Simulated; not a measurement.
# IrAs4, PBE: a self-consistent calculation at fixed positions

Program: an electronic-structure code (development build), plane waves with its own PAW datasets. The cell is a crystal's, with a point defect. It was generated, and needn't be a real material.

## Input

Lengths are in Å, energies in eV and positions fractional. Keys for the starting density, mixing and convergence are left out.

```yaml
crystal:
  lattice:
    - [5.484671, -0.009999, 0.085719]
    - [-0.011437, 6.403386, 0.050549]
    - [0.047722, 0.024602, 3.04278]
  atoms:
    - { symbol: Ir, position: [0.504143, 0.492954, 0.452644] }
    - { symbol: As, position: [0.188342, 0.368947, 0.026167] }
    - { symbol: As, position: [0.820396, 0.630609, 0.07836] }
    - { symbol: As, position: [0.6414, 0.148005, 0.556888] }
    - { symbol: As, position: [0.328388, 0.867762, 0.407888] }
kpoints:
  mp_grid: { grid: [4, 3, 6], shift: [0.5, 0.0, 0.0] }
magnetization:
  spin_polarized: false
scf:
  occupations: { method: fermi_dirac }
  lower_state_search: "off"
hamiltonian:
  pseudopotentials: { kind: paw }
  xc: pbe
basis:
  ecutwfc: 420
```

## Result

- Free energy: -31358.4176 eV per cell, -6271.6835 eV per atom (its zero depends on the PAW datasets)
- Energy extrapolated to zero smearing: -31358.3511 eV per cell
- Valence electrons: 77
- k-points at the start of the run: 36
- Spin: not polarised

Electrons near each atom are the smooth valence density's integral over a sphere (radii in Å: Ir 1.40, As 1.40). The spheres may overlap, only waves up to 11 Å⁻¹ are summed, and the values aren't ionic charges.

| Atom | Electrons |
|---|---|
| Ir 1 | 16.41 |
| As 2 | 14.15 |
| As 3 | 14.21 |
| As 4 | 14.00 |
| As 5 | 13.83 |

Long-wave Fourier components of the smooth valence density, as its integral over the cell times exp(-iG·r), in electrons:

| h k l | d, Å | Re | Im |
|---|---|---|---|
| 0 1 0 | 6.403 | -16.1 | -1.54 |
| 1 0 0 | 5.483 | -18.1 | -1.29 |
| 1 -1 0 | 4.173 | -1.27 | -4.56 |
| 1 1 0 | 4.156 | -2.81 | 1.14 |
| 0 2 0 | 3.201 | 5.09 | 1.35 |
| 0 0 1 | 3.041 | -8.58 | -11.4 |
| 1 -2 0 | 2.769 | -40.1 | -0.99 |
| 0 1 1 | 2.764 | -5.47 | 6.25 |
| 1 2 0 | 2.760 | 24.9 | -1.06 |
| 2 0 0 | 2.741 | -10.7 | -1.17 |
| 0 1 -1 | 2.730 | -22.2 | -4.37 |
| 1 0 1 | 2.696 | 20.3 | -0.66 |
| 1 0 -1 | 2.625 | 28.4 | -1.68 |
| 2 -1 0 | 2.524 | 17.5 | 1.74 |

This state isn't known to be the ground state.
